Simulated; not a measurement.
# InSmAg2, HSE06: a self-consistent calculation at fixed positions

Program: an electronic-structure code (development build), plane waves with its own PAW datasets. The cell matches entry 1509651 of the Crystallography Open Database, at 0.999 times its volume per atom.

## Input

Lengths are in Å, energies in eV and positions fractional. Keys for the starting density, mixing and convergence are left out.

```yaml
crystal:
  lattice:
    - [0.0, 3.4992863, 3.4992863]
    - [3.4992863, 0.0, 3.4992863]
    - [3.4992863, 3.4992863, 0.0]
  atoms:
    - { symbol: In, position: [0.0, 0.0, 0.0] }
    - { symbol: Sm, position: [0.5, 0.5, 0.5], spin: 5.0 }
    - { symbol: Ag, position: [0.25, 0.25, 0.25] }
    - { symbol: Ag, position: [0.75, 0.75, 0.75] }
kpoints:
  mp_grid: { grid: [5, 5, 5], shift: [0, 0, 0] }
magnetization:
  spin_polarized: true
scf:
  occupations: { method: cold, width: 0.0656 }
hamiltonian:
  pseudopotentials: { kind: paw }
  xc: hse06
basis:
  ecutwfc: 420
```

## Result

- Free energy: -29036.9225 eV per cell, -7259.2306 eV per atom (its zero depends on the PAW datasets)
- Energy extrapolated to zero smearing: -29036.9229 eV per cell
- Valence electrons: 67
- k-points at the start of the run: 10
- Spin: collinear
- Total spin moment of the cell: about 5.3 μB

Electrons near each atom are the smooth valence density's integral over a sphere (radii in Å: In 1.40, Sm 1.40, Ag 1.40). The spheres may overlap, only waves up to 11 Å⁻¹ are summed, and the values aren't ionic charges. The spin moments are the program's own, from other spheres that don't overlap.

| Atom | Electrons | Spin moment, μB |
|---|---|---|
| In 1 | 11.47 | -0.03 |
| Sm 2 | 13.62 | 5.18 |
| Ag 3 | 18.16 | 0.01 |
| Ag 4 | 18.16 | 0.01 |

Long-wave Fourier components of the smooth valence density, as its integral over the cell times exp(-iG·r), in electrons:

| h k l | d, Å | Re | Im |
|---|---|---|---|
| 0 0 1 | 4.041 | -1.48 | 0.00 |
| 0 1 0 | 4.041 | -1.48 | 0.00 |
| 1 0 0 | 4.041 | -1.47 | 0.00 |
| 1 1 1 | 4.041 | -1.47 | 0.00 |
| 0 1 1 | 3.499 | -9.61 | 0.00 |
| 1 0 1 | 3.499 | -9.59 | 0.00 |
| 1 1 0 | 3.499 | -9.59 | 0.00 |
| 1 2 1 | 2.474 | 34.5 | 0.00 |
| 2 1 1 | 2.474 | 34.5 | 0.00 |
| 0 1 -1 | 2.474 | 34.5 | 0.00 |
| 1 0 -1 | 2.474 | 34.5 | 0.00 |
| 1 1 2 | 2.474 | 34.5 | 0.00 |
| 1 -1 0 | 2.474 | 34.5 | 0.00 |
| 0 1 2 | 2.110 | -0.46 | 0.00 |

This state isn't known to be the ground state. A hybrid can settle in a wrong state on a partly filled d or f shell, so these values are doubtful.
